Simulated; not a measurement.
# Se2LuCs, RPBE: a self-consistent calculation at fixed positions

Program: an electronic-structure code (development build), plane waves with its own PAW datasets. The cell is a known structure type with other elements put in, at an estimated volume. It was generated, and needn't be a real material.

## Input

Lengths are in Å, energies in eV and positions fractional. Keys for the starting density, mixing and convergence are left out.

```yaml
crystal:
  lattice:
    - [4.133002, 0.0, 0.0]
    - [-2.066501, 3.57929, 0.0]
    - [0.0, -2.38619, 7.878197]
  atoms:
    - { symbol: Se, position: [0.23179, 0.46358, 0.69537] }
    - { symbol: Se, position: [0.76821, 0.53642, 0.30463] }
    - { symbol: Lu, position: [0.5, 0.0, 0.5] }
    - { symbol: Cs, position: [0.0, 0.0, 0.0] }
kpoints:
  mp_grid: { grid: [5, 5, 3], shift: [0.0, 0.0, 0.5] }
magnetization:
  spin_polarized: false
scf:
  occupations: { method: fermi_dirac }
  lower_state_search: "off"
hamiltonian:
  pseudopotentials: { kind: paw }
  xc: rpbe
basis:
  ecutwfc: 420
```

## Result

- Free energy: -31381.6142 eV per cell, -7845.4035 eV per atom (its zero depends on the PAW datasets)
- Energy extrapolated to zero smearing: -31381.6141 eV per cell
- Valence electrons: 66
- k-points at the start of the run: 24
- Spin: not polarised

Electrons near each atom are the smooth valence density's integral over a sphere (radii in Å: Se 1.40, Lu 1.40, Cs 1.40). The spheres may overlap, only waves up to 11 Å⁻¹ are summed, and the values aren't ionic charges.

| Atom | Electrons |
|---|---|
| Se 1 | 15.16 |
| Se 2 | 15.16 |
| Lu 3 | 22.77 |
| Cs 4 | 6.75 |

Long-wave Fourier components of the smooth valence density, as the integral over the cell of the density times exp(-iG·r), in electrons:

| h k l | d, Å | Re | Im |
|---|---|---|---|
| 0 0 1 | 7.878 | -26.0 | 0.00 |
| 0 0 2 | 3.939 | 4.39 | 0.00 |
| 1 0 0 | 3.539 | -11.9 | 0.00 |
| 1 -1 0 | 3.539 | -11.9 | 0.00 |
| 0 1 -1 | 3.539 | -11.9 | 0.00 |
| 0 1 0 | 3.426 | -0.96 | 0.00 |
| 1 0 -1 | 3.426 | -0.96 | 0.00 |
| 1 -1 1 | 3.426 | -0.96 | 0.00 |
| 0 1 -2 | 3.061 | 40.4 | 0.00 |
| 1 0 1 | 3.061 | 40.4 | 0.00 |
| 1 -1 -1 | 3.061 | 40.4 | 0.00 |
| 0 1 1 | 2.853 | -2.52 | 0.00 |
| 1 0 -2 | 2.853 | -2.52 | 0.00 |
| 1 -1 2 | 2.853 | -2.52 | 0.00 |

This state isn't known to be the ground state.
